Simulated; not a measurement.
# S2B2O6, a composed functional: a self-consistent calculation at fixed positions

Program: an electronic-structure code (development build), plane waves with its own PAW datasets. The cell is a known structure type with other elements put in, at an estimated volume. It was generated, and needn't be a real material.

## Input

Lengths are in Å, energies in eV and positions fractional. Keys for the starting density, mixing and convergence are left out.

```yaml
crystal:
  lattice:
    - [2.438236, 4.223148, 0.0]
    - [-2.438236, 4.223148, 0.0]
    - [0.0, -2.815432, 5.385821]
  atoms:
    - { symbol: S, position: [0.0, 0.0, 0.0] }
    - { symbol: S, position: [0.5, 0.5, 0.5] }
    - { symbol: B, position: [0.25, 0.25, 0.75] }
    - { symbol: B, position: [0.75, 0.75, 0.25] }
    - { symbol: O, position: [0.5301, 0.25, 0.75] }
    - { symbol: O, position: [0.9699, 0.5301, 0.75] }
    - { symbol: O, position: [0.25, 0.9699, 0.75] }
    - { symbol: O, position: [0.4699, 0.75, 0.25] }
    - { symbol: O, position: [0.0301, 0.4699, 0.25] }
    - { symbol: O, position: [0.75, 0.0301, 0.25] }
kpoints:
  mp_grid: { grid: [5, 5, 4], shift: [0.5, 0.5, 0.5] }
magnetization:
  spin_polarized: false
scf:
  occupations: { method: fermi_dirac }
  lower_state_search: "off"
hamiltonian:
  pseudopotentials: { kind: paw }
  xc: { exchange: rpbe, correlation: lyp }
basis:
  ecutwfc: 420
```

## Result

- Free energy: -5539.3204 eV per cell, -553.9320 eV per atom (its zero depends on the PAW datasets)
- Energy extrapolated to zero smearing: -5539.2477 eV per cell
- Valence electrons: 54
- k-points at the start of the run: 30
- Spin: not polarised

Electrons near each atom are the smooth valence density's integral over a sphere (radii in Å: S 1.32, B 1.15, O 0.95). The spheres may overlap, only waves up to 11 Å⁻¹ are summed, and the values aren't ionic charges.

| Atom | Electrons |
|---|---|
| S 1 | 4.75 |
| S 2 | 4.75 |
| B 3 | 5.41 |
| B 4 | 5.41 |
| O 5 | 5.74 |
| O 6 | 5.74 |
| O 7 | 5.74 |
| O 8 | 5.74 |
| O 9 | 5.74 |
| O 10 | 5.74 |

Long-wave Fourier components of the smooth valence density, as its integral over the cell times exp(-iG·r), in electrons:

| h k l | d, Å | Re | Im |
|---|---|---|---|
| 0 1 -1 | 3.743 | -2.93 | 0.00 |
| 1 0 -1 | 3.743 | -2.93 | 0.00 |
| 1 1 0 | 3.743 | -2.93 | 0.00 |
| 1 1 -2 | 2.919 | 12.2 | 0.00 |
| 0 1 1 | 2.919 | 12.2 | 0.00 |
| 1 0 1 | 2.919 | 12.2 | 0.00 |
| 0 0 2 | 2.693 | -22.8 | 0.00 |
| 1 2 -1 | 2.438 | -5.32 | 0.00 |
| 1 -1 0 | 2.438 | -5.33 | 0.00 |
| 2 1 -1 | 2.438 | -5.32 | 0.00 |
| 1 2 0 | 2.221 | 16.1 | 0.00 |
| 1 2 -2 | 2.221 | -16.1 | 0.00 |
| 1 -1 1 | 2.221 | 16.1 | 0.00 |
| 1 -1 -1 | 2.221 | -16.1 | 0.00 |

This state isn't known to be the ground state.
